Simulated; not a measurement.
# PbF5Zn, r2SCAN: a self-consistent calculation at fixed positions

Program: an electronic-structure code (development build), plane waves with its own PAW datasets. The cell is a crystal's, with a point defect. It was generated, and needn't be a real material.

## Input

Lengths are in Å, energies in eV and positions fractional. Keys for the starting density, mixing and convergence are left out.

```yaml
crystal:
  lattice:
    - [2.556094, 4.416485, 0.021251]
    - [-2.604472, 4.444416, 0.023013]
    - [0.014531, -2.930495, 4.613219]
  atoms:
    - { symbol: Pb, position: [0.494494, 0.480098, 0.486903] }
    - { symbol: F, position: [0.226936, 0.624203, 0.7684] }
    - { symbol: F, position: [0.908156, 0.235272, 0.760679] }
    - { symbol: F, position: [0.783657, 0.358545, 0.231132] }
    - { symbol: F, position: [0.098518, 0.770328, 0.258233] }
    - { symbol: F, position: [0.37731, 0.090388, 0.216707] }
    - { symbol: Zn, position: [0.002323, 0.01319, 0.98439] }
kpoints:
  mp_grid: { grid: [4, 4, 4], shift: [0.5, 0.5, 0.5] }
magnetization:
  spin_polarized: false
scf:
  occupations: { method: fermi_dirac, width: 0.0119 }
  lower_state_search: "off"
hamiltonian:
  pseudopotentials: { kind: paw }
  xc: r2scan
basis:
  ecutwfc: 500
```

## Result

- Free energy: -19295.4285 eV per cell, -2756.4898 eV per atom (its zero depends on the PAW datasets)
- Energy extrapolated to zero smearing: -19295.4275 eV per cell
- Valence electrons: 61
- k-points at the start of the run: 32
- Spin: not polarised

Electrons near each atom are the smooth valence density's integral over a sphere (radii in Å: Pb 1.40, F 0.96, Zn 1.40). The spheres may overlap, only waves up to 11 Å⁻¹ are summed, and the values aren't ionic charges.

| Atom | Electrons |
|---|---|
| Pb 1 | 12.10 |
| F 2 | 6.75 |
| F 3 | 6.78 |
| F 4 | 6.75 |
| F 5 | 6.72 |
| F 6 | 6.79 |
| Zn 7 | 12.37 |

Long-wave Fourier components of the smooth valence density, as its integral over the cell times exp(-iG·r), in electrons:

| h k l | d, Å | Re | Im |
|---|---|---|---|
| 0 0 1 | 4.628 | 2.65 | -6.18 |
| 0 1 0 | 4.271 | -1.84 | -5.82 |
| 1 0 0 | 4.233 | 8.11 | -5.14 |
| 1 1 -1 | 4.208 | 1.06 | -8.85 |
| 0 1 -1 | 3.755 | 18.1 | 2.98 |
| 1 1 0 | 3.751 | 27.3 | -0.94 |
| 1 0 -1 | 3.732 | 16.4 | -5.91 |
| 0 1 1 | 2.751 | 14.7 | -4.77 |
| 1 0 1 | 2.740 | 15.0 | 4.51 |
| 1 1 -2 | 2.719 | 8.30 | -4.07 |
| 1 -1 0 | 2.580 | -0.30 | -4.16 |
| 1 2 -1 | 2.575 | 1.64 | -5.32 |
| 2 1 -1 | 2.551 | 4.32 | 2.72 |
| 1 1 1 | 2.363 | 0.33 | 2.25 |

This state isn't known to be the ground state.
